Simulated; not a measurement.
# O6La2Co2, a composed functional: a self-consistent calculation at fixed positions

Program: an electronic-structure code (development build), plane waves with its own PAW datasets. The cell matches entry 1533633 of the Crystallography Open Database, at 0.979 times its volume per atom.

## Input

Lengths are in Å, energies in eV and positions fractional. Keys for the starting density, mixing and convergence are left out.

```yaml
crystal:
  lattice:
    - [2.592202, 2.697053, 3.788913]
    - [2.592202, -2.697053, 3.788913]
    - [5.324092, 0.0, 0.0]
  atoms:
    - { symbol: O, position: [0.6932, 0.3068, 0.25] }
    - { symbol: O, position: [0.3068, 0.6932, 0.75] }
    - { symbol: La, position: [0.25019, 0.74981, 0.25] }
    - { symbol: La, position: [0.74981, 0.25019, 0.75] }
    - { symbol: O, position: [0.2625, 0.1961, 0.7948] }
    - { symbol: O, position: [0.8039, 0.7375, 0.7052] }
    - { symbol: O, position: [0.7375, 0.8039, 0.2052] }
    - { symbol: O, position: [0.1961, 0.2625, 0.2948] }
    - { symbol: Co, position: [0.5, 0.0, 0.5], spin: 3.0 }
    - { symbol: Co, position: [0.0, 0.5, 0.0], spin: 3.0 }
kpoints:
  mp_grid: { grid: [4, 4, 4], shift: [0.0, 0.0, 0.0] }
magnetization:
  spin_polarized: true
scf:
  occupations: { method: fermi_dirac }
hamiltonian:
  pseudopotentials: { kind: paw }
  xc:
    exchange: { pbe: { weight: 1.0, kappa: 1.005, mu: 0.1307 } }
    correlation: { pbe: { weight: 1.0, beta: 0.0524 } }
basis:
  ecutwfc: 420
```

## Result

- Free energy: -25899.3125 eV per cell, -2589.9313 eV per atom (its zero depends on the PAW datasets)
- Energy extrapolated to zero smearing: -25899.2001 eV per cell
- Valence electrons: 92
- k-points at the start of the run: 24
- Spin: collinear
- Total spin moment of the cell: about 2.6 μB

Electrons near each atom are the smooth valence density's integral over a sphere (radii in Å: O 0.95, La 1.40, Co 1.39). The spheres may overlap, only waves up to 11 Å⁻¹ are summed, and the values aren't ionic charges. The spin moments are the program's own, from other spheres that don't overlap.

| Atom | Electrons | Spin moment, μB |
|---|---|---|
| O 1 | 5.70 | 0.04 |
| O 2 | 5.70 | 0.04 |
| La 3 | 8.30 | 0.00 |
| La 4 | 8.30 | 0.00 |
| O 5 | 5.70 | 0.04 |
| O 6 | 5.70 | 0.04 |
| O 7 | 5.70 | 0.04 |
| O 8 | 5.70 | 0.04 |
| Co 9 | 17.90 | 1.09 |
| Co 10 | 17.90 | 1.09 |

Long-wave Fourier components of the smooth valence density, as the integral over the cell of the density times exp(-iG·r), in electrons:

| h k l | d, Å | Re | Im |
|---|---|---|---|
| 0 1 0 | 4.394 | -1.04 | 0.00 |
| 1 0 0 | 4.394 | -1.04 | 0.00 |
| 1 1 0 | 3.789 | -25.6 | 0.00 |
| 0 1 1 | 3.789 | -25.0 | 0.00 |
| 1 0 1 | 3.789 | 25.0 | 0.00 |
| 1 -1 0 | 2.697 | -21.2 | 0.00 |
| 0 1 -1 | 2.697 | -20.9 | 0.00 |
| 1 0 -1 | 2.697 | 20.9 | 0.00 |
| 1 2 1 | 2.662 | 22.4 | 0.00 |
| 2 1 1 | 2.662 | -22.4 | 0.00 |
| 1 1 2 | 2.662 | -22.3 | 0.00 |
| 1 -1 1 | 2.299 | 0.91 | 0.00 |
| 1 -1 -1 | 2.299 | -0.91 | 0.00 |
| 0 2 1 | 2.288 | 10.5 | 0.00 |

This state isn't known to be the ground state.
